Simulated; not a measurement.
# Sr2Si2, LDA: a self-consistent calculation at fixed positions

Program: an electronic-structure code (development build), plane waves with its own PAW datasets. The cell is disordered. It was generated, and needn't be a real material.

## Input

Lengths are in Å, energies in eV and positions fractional. Keys for the starting density, mixing and convergence are left out.

```yaml
crystal:
  lattice:
    - [5.532188, -0.543974, -0.340485]
    - [0.421305, 5.402963, 0.240841]
    - [-0.557518, 1.274722, 3.799068]
  atoms:
    - { symbol: Sr, position: [0.152845, 0.371947, 0.494837] }
    - { symbol: Sr, position: [0.785119, 0.949188, 0.983718] }
    - { symbol: Si, position: [0.704887, 0.543724, 0.645911] }
    - { symbol: Si, position: [0.566996, 0.343344, 0.18989] }
kpoints:
  mp_grid: { grid: [4, 4, 5], shift: [0.0, 0.0, 0.0] }
magnetization:
  spin_polarized: false
scf:
  occupations: { method: tetrahedron }
  lower_state_search: "off"
hamiltonian:
  pseudopotentials: { kind: paw }
  xc: lda
basis:
  ecutwfc: 420
```

## Result

- Free energy: -8106.3853 eV per cell, -2026.5963 eV per atom (its zero depends on the PAW datasets)
- Valence electrons: 28
- k-points at the start of the run: 42
- Spin: not polarised

Electrons near each atom are the smooth valence density's integral over a sphere (radii in Å: Sr 1.40, Si 1.40). The spheres may overlap, only waves up to 11 Å⁻¹ are summed, and the values aren't ionic charges.

| Atom | Electrons |
|---|---|
| Sr 1 | 8.15 |
| Sr 2 | 8.20 |
| Si 3 | 3.44 |
| Si 4 | 3.40 |

Long-wave Fourier components of the smooth valence density, as its integral over the cell times exp(-iG·r), in electrons:

| h k l | d, Å | Re | Im |
|---|---|---|---|
| 1 0 0 | 5.417 | 2.52 | 5.13 |
| 0 1 0 | 5.083 | -2.25 | -4.45 |
| 1 1 0 | 3.822 | -4.93 | 6.00 |
| 0 0 1 | 3.695 | -0.53 | 0.15 |
| 0 1 1 | 3.656 | 7.79 | 5.12 |
| 1 -1 0 | 3.600 | 5.04 | 7.40 |
| 1 0 -1 | 3.446 | -0.86 | 7.73 |
| 1 -1 -1 | 3.331 | 1.90 | -1.01 |
| 1 1 1 | 2.798 | 4.72 | 3.73 |
| 1 0 1 | 2.768 | -2.49 | 7.70 |
| 2 0 0 | 2.708 | -5.36 | -2.74 |
| 0 1 -1 | 2.590 | 7.34 | 3.42 |
| 0 2 1 | 2.550 | 3.31 | -0.36 |
| 0 2 0 | 2.542 | 2.92 | 6.26 |

This state isn't known to be the ground state.
